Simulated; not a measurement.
# I2Na2, r2SCAN: a self-consistent calculation at fixed positions

Program: an electronic-structure code (development build), plane waves with its own PAW datasets. The cell is a crystal's, with a point defect. It was generated, and needn't be a real material.

## Input

Lengths are in Å, energies in eV and positions fractional. Keys for the starting density, mixing and convergence are left out.

```yaml
crystal:
  lattice:
    - [-6.610881, 3.296343, 3.195262]
    - [3.348883, 0.013041, 3.269105]
    - [3.279099, 3.160833, 0.082826]
  atoms:
    - { symbol: I, position: [0.001283, 0.955729, 0.984161] }
    - { symbol: Na, position: [0.518364, 0.561433, 0.540047] }
    - { symbol: I, position: [0.253222, 0.72098, 0.846353] }
    - { symbol: Na, position: [0.767056, 0.278772, 0.173107] }
kpoints:
  mp_grid: { grid: [3, 5, 5], shift: [0.0, 0.0, 0.0] }
magnetization:
  spin_polarized: false
scf:
  occupations: { method: fermi_dirac }
  lower_state_search: "off"
hamiltonian:
  pseudopotentials: { kind: paw }
  xc: r2scan
basis:
  ecutwfc: 500
```

## Result

- Free energy: -18035.0937 eV per cell, -4508.7734 eV per atom (its zero depends on the PAW datasets)
- Energy extrapolated to zero smearing: -18035.0915 eV per cell
- Valence electrons: 52
- k-points at the start of the run: 38
- Spin: not polarised

Electrons near each atom are the smooth valence density's integral over a sphere (radii in Å: I 1.40, Na 1.40). The spheres may overlap, only waves up to 11 Å⁻¹ are summed, and the values aren't ionic charges.

| Atom | Electrons |
|---|---|
| I 1 | 15.14 |
| Na 2 | 8.18 |
| I 3 | 15.13 |
| Na 4 | 8.22 |

Long-wave Fourier components of the smooth valence density, as its integral over the cell times exp(-iG·r), in electrons:

| h k l | d, Å | Re | Im |
|---|---|---|---|
| 1 0 0 | 7.544 | 7.91 | -6.51 |
| 1 -1 -1 | 3.983 | -2.50 | -3.48 |
| 0 1 0 | 3.900 | 1.59 | 11.1 |
| 0 0 1 | 3.808 | 15.3 | 6.59 |
| 0 1 1 | 3.784 | -0.88 | 3.14 |
| 2 0 0 | 3.772 | -0.01 | 0.72 |
| 1 -1 0 | 3.762 | -0.44 | 0.61 |
| 1 0 -1 | 3.657 | 2.99 | -2.65 |
| 2 -1 -1 | 3.308 | 32.6 | -0.79 |
| 1 1 0 | 3.228 | 33.4 | -0.61 |
| 1 0 1 | 3.190 | 31.7 | -5.15 |
| 2 -1 0 | 3.005 | 5.15 | -0.73 |
| 1 1 1 | 2.991 | 10.1 | 10.8 |
| 2 0 -1 | 2.939 | -6.27 | 2.11 |

This state isn't known to be the ground state.
